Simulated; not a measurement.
# Ge2Rh2Lu, a composed functional: a self-consistent calculation at fixed positions

Program: an electronic-structure code (development build), plane waves with its own PAW datasets. The cell is a known structure type with other elements put in, at an estimated volume. It was generated, and needn't be a real material.

## Input

Lengths are in Å, energies in eV and positions fractional. Keys for the starting density, mixing and convergence are left out.

```yaml
crystal:
  lattice:
    - [2.057573, 3.56382, 0.0]
    - [-2.057573, 3.56382, 0.0]
    - [0.0, 0.0, 6.716203]
  atoms:
    - { symbol: Ge, position: [0.3333, 0.3334, 0.27192] }
    - { symbol: Ge, position: [0.6667, 0.6666, 0.72808] }
    - { symbol: Rh, position: [0.3333, 0.3334, 0.6387] }
    - { symbol: Rh, position: [0.6667, 0.6666, 0.3613] }
    - { symbol: Lu, position: [0.0, 0.0, 0.0] }
kpoints:
  mp_grid: { grid: [3, 3, 2], shift: [0, 0, 0] }
magnetization:
  spin_polarized: false
scf:
  occupations: { method: fermi_dirac }
hamiltonian:
  pseudopotentials: { kind: paw }
  xc:
    exchange: pbe
    correlation: pbe
    exx: { coeff: 0.257, omega: 0.272 }
basis:
  ecutwfc: 420
```

## Result

The hybrid ran on the mesh above. Its free energy and density were then corrected to a 5×5×3 mesh, by adding the change that a PBE run showed between the two meshes.

- Free energy: -36137.1768 eV per cell, -7227.4354 eV per atom (its zero depends on the PAW datasets)
- Valence electrons: 87
- k-points at the start of the run: 8
- Spin: not polarised

Electrons near each atom are the smooth valence density's integral over a sphere (radii in Å: Ge 1.40, Rh 1.40, Lu 1.40). The spheres may overlap, only waves up to 11 Å⁻¹ are summed, and the values aren't ionic charges.

| Atom | Electrons |
|---|---|
| Ge 1 | 13.27 |
| Ge 2 | 13.27 |
| Rh 3 | 16.39 |
| Rh 4 | 16.39 |
| Lu 5 | 22.71 |

Long-wave Fourier components of the smooth valence density, as the integral over the cell of the density times exp(-iG·r), in electrons:

| h k l | d, Å | Re | Im |
|---|---|---|---|
| 0 0 1 | 6.716 | -0.65 | 0.00 |
| 0 1 0 | 3.564 | -4.03 | 0.00 |
| 1 0 0 | 3.564 | -4.00 | 0.00 |
| 1 1 0 | 3.564 | -4.00 | 0.00 |
| 0 0 2 | 3.358 | -5.62 | 0.00 |
| 0 1 1 | 3.148 | 23.9 | 0.00 |
| 0 1 -1 | 3.148 | 28.2 | 0.00 |
| 1 0 1 | 3.148 | 23.9 | 0.00 |
| 1 0 -1 | 3.148 | 28.2 | 0.00 |
| 1 1 1 | 3.148 | 28.2 | 0.00 |
| 1 1 -1 | 3.148 | 23.9 | 0.00 |
| 0 1 2 | 2.444 | 13.8 | 0.00 |
| 0 1 -2 | 2.444 | 35.6 | 0.00 |
| 1 0 2 | 2.444 | 13.8 | 0.00 |

This state isn't known to be the ground state.
